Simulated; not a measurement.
# Br7H4, a composed functional: a self-consistent calculation at fixed positions

Program: an electronic-structure code (development build), plane waves with its own PAW datasets. The cell is a crystal's, with a point defect. It was generated, and needn't be a real material.

## Input

Lengths are in Å, energies in eV and positions fractional. Keys for the starting density, mixing and convergence are left out.

```yaml
crystal:
  lattice:
    - [6.452087, 0.004286, 0.105781]
    - [0.00464, 7.095023, 0.013814]
    - [-0.87188, 0.012378, 6.464795]
  atoms:
    - { symbol: Br, position: [0.391291, 0.083282, 0.221915] }
    - { symbol: Br, position: [0.574672, 0.609079, 0.307947] }
    - { symbol: Br, position: [0.580015, 0.889684, 0.808761] }
    - { symbol: Br, position: [0.410241, 0.400347, 0.74862] }
    - { symbol: H, position: [0.204067, 0.457918, 0.27587] }
    - { symbol: H, position: [0.795172, 0.936689, 0.212388] }
    - { symbol: H, position: [0.771177, 0.577787, 0.685103] }
    - { symbol: H, position: [0.228692, 0.041104, 0.791563] }
    - { symbol: Br, position: [0.066102, 0.77651, 0.493346] }
    - { symbol: Br, position: [0.040647, 0.73862, 0.995972] }
    - { symbol: Br, position: [0.931699, 0.245539, 0.510513] }
kpoints:
  mp_grid: { grid: [3, 3, 3], shift: [0.5, 0.5, 0.5] }
magnetization:
  spin_polarized: false
scf:
  occupations: { method: fermi_dirac }
  lower_state_search: "off"
hamiltonian:
  pseudopotentials: { kind: paw }
  xc: { exchange: { rpw86: 0.76, rpbe: 0.24 }, correlation: pbesol }
basis:
  ecutwfc: 420
```

## Result

- Free energy: -19777.1813 eV per cell, -1797.9256 eV per atom (its zero depends on the PAW datasets)
- Energy extrapolated to zero smearing: -19776.9365 eV per cell
- Valence electrons: 53
- k-points at the start of the run: 14
- Spin: not polarised

Electrons near each atom are the smooth valence density's integral over a sphere (radii in Å: Br 1.40, H 0.66). The spheres may overlap, only waves up to 11 Å⁻¹ are summed, and the values aren't ionic charges.

| Atom | Electrons |
|---|---|
| Br 1 | 5.75 |
| Br 2 | 5.74 |
| Br 3 | 5.75 |
| Br 4 | 5.75 |
| H 5 | 0.36 |
| H 6 | 0.36 |
| H 7 | 0.36 |
| H 8 | 0.37 |
| Br 9 | 5.75 |
| Br 10 | 5.75 |
| Br 11 | 5.75 |

Long-wave Fourier components of the smooth valence density, as its integral over the cell times exp(-iG·r), in electrons:

| h k l | d, Å | Re | Im |
|---|---|---|---|
| 0 1 0 | 7.095 | 1.04 | 7.12 |
| 0 0 1 | 6.478 | -4.81 | 0.31 |
| 1 0 0 | 6.408 | -2.84 | -2.69 |
| 1 0 -1 | 4.849 | -4.11 | -1.64 |
| 0 1 1 | 4.793 | 3.64 | 3.46 |
| 0 1 -1 | 4.775 | 2.05 | 5.44 |
| 1 1 0 | 4.760 | -1.05 | 2.82 |
| 1 -1 0 | 4.751 | 2.36 | -4.12 |
| 1 0 1 | 4.310 | -5.06 | -2.09 |
| 1 -1 -1 | 4.006 | 3.57 | -3.63 |
| 1 1 -1 | 4.001 | -1.14 | 5.09 |
| 1 1 1 | 3.690 | -9.81 | 5.12 |
| 1 -1 1 | 3.677 | -4.83 | -2.67 |
| 0 2 0 | 3.547 | -4.49 | 0.74 |

This state isn't known to be the ground state.
